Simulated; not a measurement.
# Ge4N4I2, BLYP: a self-consistent calculation at fixed positions

Program: an electronic-structure code (development build), plane waves with its own PAW datasets. The cell is a known structure type with other elements put in, at an estimated volume. It was generated, and needn't be a real material.

## Input

Lengths are in Å, energies in eV and positions fractional. Keys for the starting density, mixing and convergence are left out.

```yaml
crystal:
  lattice:
    - [5.553967, 3.427348, 0.0]
    - [5.553967, -3.427348, 0.0]
    - [0.0, 0.0, -6.086818]
  atoms:
    - { symbol: Ge, position: [0.321, 0.029, 0.648] }
    - { symbol: Ge, position: [0.679, 0.971, 0.148] }
    - { symbol: Ge, position: [0.971, 0.679, 0.648] }
    - { symbol: Ge, position: [0.029, 0.321, 0.148] }
    - { symbol: "N", position: [0.341, 0.063, 0.302] }
    - { symbol: "N", position: [0.659, 0.937, 0.802] }
    - { symbol: "N", position: [0.937, 0.659, 0.302] }
    - { symbol: "N", position: [0.063, 0.341, 0.802] }
    - { symbol: I, position: [0.265, 0.735, 0.77] }
    - { symbol: I, position: [0.735, 0.265, 0.27] }
kpoints:
  mp_grid: { grid: [3, 3, 3], shift: [0.5, 0.5, 0.0] }
magnetization:
  spin_polarized: false
scf:
  occupations: { method: fermi_dirac, width: 0.0682 }
  lower_state_search: "off"
hamiltonian:
  pseudopotentials: { kind: paw }
  xc: blyp
basis:
  ecutwfc: 420
```

## Result

- Free energy: -33811.2560 eV per cell, -3381.1256 eV per atom (its zero depends on the PAW datasets)
- Energy extrapolated to zero smearing: -33811.2096 eV per cell
- Valence electrons: 110
- k-points at the start of the run: 8
- Spin: not polarised

Electrons near each atom are the smooth valence density's integral over a sphere (radii in Å: Ge 1.40, N 1.02, I 1.40). The spheres may overlap, only waves up to 11 Å⁻¹ are summed, and the values aren't ionic charges.

| Atom | Electrons |
|---|---|
| Ge 1 | 13.14 |
| Ge 2 | 13.14 |
| Ge 3 | 13.14 |
| Ge 4 | 13.14 |
| N 5 | 4.59 |
| N 6 | 4.59 |
| N 7 | 4.59 |
| N 8 | 4.59 |
| I 9 | 15.45 |
| I 10 | 15.45 |

Long-wave Fourier components of the smooth valence density, as its integral over the cell times exp(-iG·r), in electrons:

| h k l | d, Å | Re | Im |
|---|---|---|---|
| 0 1 0 | 5.833 | 14.4 | 0.00 |
| 1 0 0 | 5.833 | 14.4 | 0.00 |
| 1 1 0 | 5.554 | -15.2 | 0.00 |
| 0 1 1 | 4.212 | -34.1 | -7.69 |
| 0 1 -1 | 4.212 | 34.1 | -7.69 |
| 1 0 1 | 4.212 | 34.1 | 7.69 |
| 1 0 -1 | 4.212 | -34.1 | 7.69 |
| 1 -1 0 | 3.427 | -35.5 | 0.00 |
| 2 1 0 | 3.258 | -33.3 | 0.00 |
| 1 2 0 | 3.258 | -33.3 | 0.00 |
| 0 0 2 | 3.043 | -42.3 | -23.5 |
| 1 -1 1 | 2.986 | 13.1 | 26.9 |
| 1 -1 -1 | 2.986 | -13.1 | 26.9 |
| 0 2 0 | 2.917 | -11.9 | 0.00 |

This state isn't known to be the ground state.
